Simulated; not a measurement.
# Pt4In2Sr4, r2SCAN with spin-orbit coupling: a self-consistent calculation at fixed positions

Program: an electronic-structure code (development build), plane waves with its own PAW datasets. The cell is strained, with displaced atoms. It was generated, and needn't be a real material.

## Input

Lengths are in Å, energies in eV and positions fractional. Keys for the starting density, mixing and convergence are left out.

```yaml
crystal:
  lattice:
    - [5.358397, 3.07341, -0.137425]
    - [5.327636, -3.020679, -0.008981]
    - [2.084051, 0.183074, -8.277777]
  atoms:
    - { symbol: Pt, position: [0.206551, 0.027575, 0.984459] }
    - { symbol: Pt, position: [0.917514, 0.815086, 0.501535] }
    - { symbol: Pt, position: [0.662245, 0.073976, 0.014791] }
    - { symbol: Pt, position: [0.963965, 0.291654, 0.504052] }
    - { symbol: In, position: [0.094118, 0.918203, 0.77181] }
    - { symbol: In, position: [0.944766, 0.123994, 0.228551] }
    - { symbol: Sr, position: [0.52173, 0.154809, 0.674713] }
    - { symbol: Sr, position: [0.715988, 0.492145, 0.842725] }
    - { symbol: Sr, position: [0.495333, 0.780704, 0.377297] }
    - { symbol: Sr, position: [0.213301, 0.456602, 0.188928] }
kpoints:
  mp_grid: { grid: [4, 4, 3], shift: [0.0, 0.0, 0.0] }
magnetization:
  noncollinear: true
  spin_orbit: true
scf:
  occupations: { method: fermi_dirac }
hamiltonian:
  pseudopotentials: { kind: paw_fr }
  xc: r2scan
basis:
  ecutwfc: 500
```

## Result

- Free energy: -75460.1266 eV per cell, -7546.0127 eV per atom (its zero depends on the PAW datasets)
- Energy extrapolated to zero smearing: -75460.0501 eV per cell
- Valence electrons: 138
- k-points at the start of the run: 26
- Spin: spinor wavefunctions, with every site's spin moment under 0.01 μB

Electrons near each atom are the smooth valence density's integral over a sphere (radii in Å: Pt 1.40, In 1.40, Sr 1.40). The spheres may overlap, only waves up to 11 Å⁻¹ are summed, and the values aren't ionic charges.

| Atom | Electrons |
|---|---|
| Pt 1 | 17.24 |
| Pt 2 | 16.96 |
| Pt 3 | 16.96 |
| Pt 4 | 16.95 |
| In 5 | 11.70 |
| In 6 | 11.85 |
| Sr 7 | 8.19 |
| Sr 8 | 8.11 |
| Sr 9 | 8.03 |
| Sr 10 | 8.09 |

Long-wave Fourier components of the smooth valence density, as its integral over the cell times exp(-iG·r), in electrons:

| h k l | d, Å | Re | Im |
|---|---|---|---|
| 0 0 1 | 8.243 | 0.92 | 1.61 |
| 0 1 0 | 5.248 | 38.8 | -13.7 |
| 1 0 0 | 5.244 | 28.6 | 7.85 |
| 1 1 0 | 5.163 | 12.0 | -6.60 |
| 1 1 1 | 4.992 | 7.63 | 3.94 |
| 1 0 1 | 4.802 | -22.1 | -15.3 |
| 0 1 1 | 4.630 | 14.6 | -7.09 |
| 0 1 -1 | 4.248 | 21.7 | -15.6 |
| 1 0 -1 | 4.124 | -18.6 | -7.77 |
| 0 0 2 | 4.122 | 25.7 | 1.79 |
| 1 1 -1 | 3.943 | 5.88 | -3.29 |
| 1 1 2 | 3.722 | 6.97 | 4.83 |
| 1 0 2 | 3.540 | 6.32 | 8.62 |
| 0 1 2 | 3.401 | 2.12 | -4.40 |

This state isn't known to be the ground state.
